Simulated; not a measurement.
# Zn2GaTiS4, r2SCAN with spin-orbit coupling: a self-consistent calculation at fixed positions

Program: an electronic-structure code (development build), plane waves with its own PAW datasets. The cell is a known structure type with other elements put in, at an estimated volume. It was generated, and needn't be a real material.

## Input

Lengths are in Å, energies in eV and positions fractional. Keys for the starting density, mixing and convergence are left out.

```yaml
crystal:
  lattice:
    - [0.0, 5.432417, 0.0]
    - [5.432417, 0.0, 0.0]
    - [2.716208, 2.716208, -5.362569]
  atoms:
    - { symbol: Zn, position: [0.75, 0.25, 0.5] }
    - { symbol: Zn, position: [0.25, 0.75, 0.5] }
    - { symbol: Ga, position: [0.0, 0.0, 0.0] }
    - { symbol: Ti, position: [0.5, 0.5, 0.0], spin: 1, spin_axis: [0.20772, 0.23153, -0.95039] }
    - { symbol: S, position: [0.62745, 0.62745, 0.25288] }
    - { symbol: S, position: [0.37255, 0.88033, 0.74712] }
    - { symbol: S, position: [0.11967, 0.11967, 0.25288] }
    - { symbol: S, position: [0.88033, 0.37255, 0.74712] }
kpoints:
  mp_grid: { grid: [4, 4, 4], shift: [0.0, 0.0, 0.5] }
magnetization:
  noncollinear: true
  spin_orbit: true
scf:
  occupations: { method: methfessel_paxton, width: 0.0509 }
hamiltonian:
  pseudopotentials: { kind: paw_fr }
  xc: r2scan
basis:
  ecutwfc: 500
```

## Result

- Free energy: -16566.3453 eV per cell, -2070.7932 eV per atom (its zero depends on the PAW datasets)
- Energy extrapolated to zero smearing: -16566.3455 eV per cell
- Valence electrons: 73
- k-points at the start of the run: 64
- Spin: spinor wavefunctions
- Total spin moment of the cell: about (0.5, 0.6, -2.4) μB

Electrons near each atom are the smooth valence density's integral over a sphere (radii in Å: Zn 1.40, Ga 1.40, Ti 1.40, S 1.32). The spheres may overlap, only waves up to 11 Å⁻¹ are summed, and the values aren't ionic charges. The spin moments are the program's own, under a smooth weight round each atom that overlaps its neighbours', so an atom can show some of a neighbour's spin and they needn't add up to the total.

| Atom | Electrons | Spin moment (x, y, z), μB |
|---|---|---|
| Zn 1 | 11.46 | 0.01, 0.01, -0.04 |
| Zn 2 | 11.46 | 0.01, 0.01, -0.04 |
| Ga 3 | 12.25 | 0.02, 0.02, -0.08 |
| Ti 4 | 11.11 | 0.28, 0.31, -1.29 |
| S 5 | 5.53 | 0.01, 0.01, -0.05 |
| S 6 | 5.53 | 0.01, 0.01, -0.05 |
| S 7 | 5.53 | 0.01, 0.01, -0.05 |
| S 8 | 5.53 | 0.01, 0.01, -0.05 |

Long-wave Fourier components of the smooth valence density, as its integral over the cell times exp(-iG·r), in electrons:

| h k l | d, Å | Re | Im |
|---|---|---|---|
| 0 0 1 | 5.363 | -0.02 | 0.00 |
| 0 1 0 | 4.846 | 1.62 | 0.00 |
| 1 0 0 | 4.846 | 1.62 | 0.00 |
| 0 1 1 | 4.846 | 1.62 | 0.00 |
| 1 0 1 | 4.846 | 1.62 | 0.00 |
| 1 1 0 | 3.123 | 34.0 | -11.4 |
| 1 -1 1 | 3.123 | 34.0 | -11.4 |
| 1 -1 -1 | 3.123 | 34.0 | 11.4 |
| 1 1 2 | 3.123 | 34.0 | 11.4 |
| 0 1 -1 | 2.986 | 1.47 | 0.00 |
| 1 0 -1 | 2.986 | 1.47 | 0.00 |
| 0 1 2 | 2.986 | 1.47 | 0.00 |
| 1 0 2 | 2.986 | 1.47 | 0.00 |
| 0 2 1 | 2.716 | 22.7 | 0.00 |

This state isn't known to be the ground state.
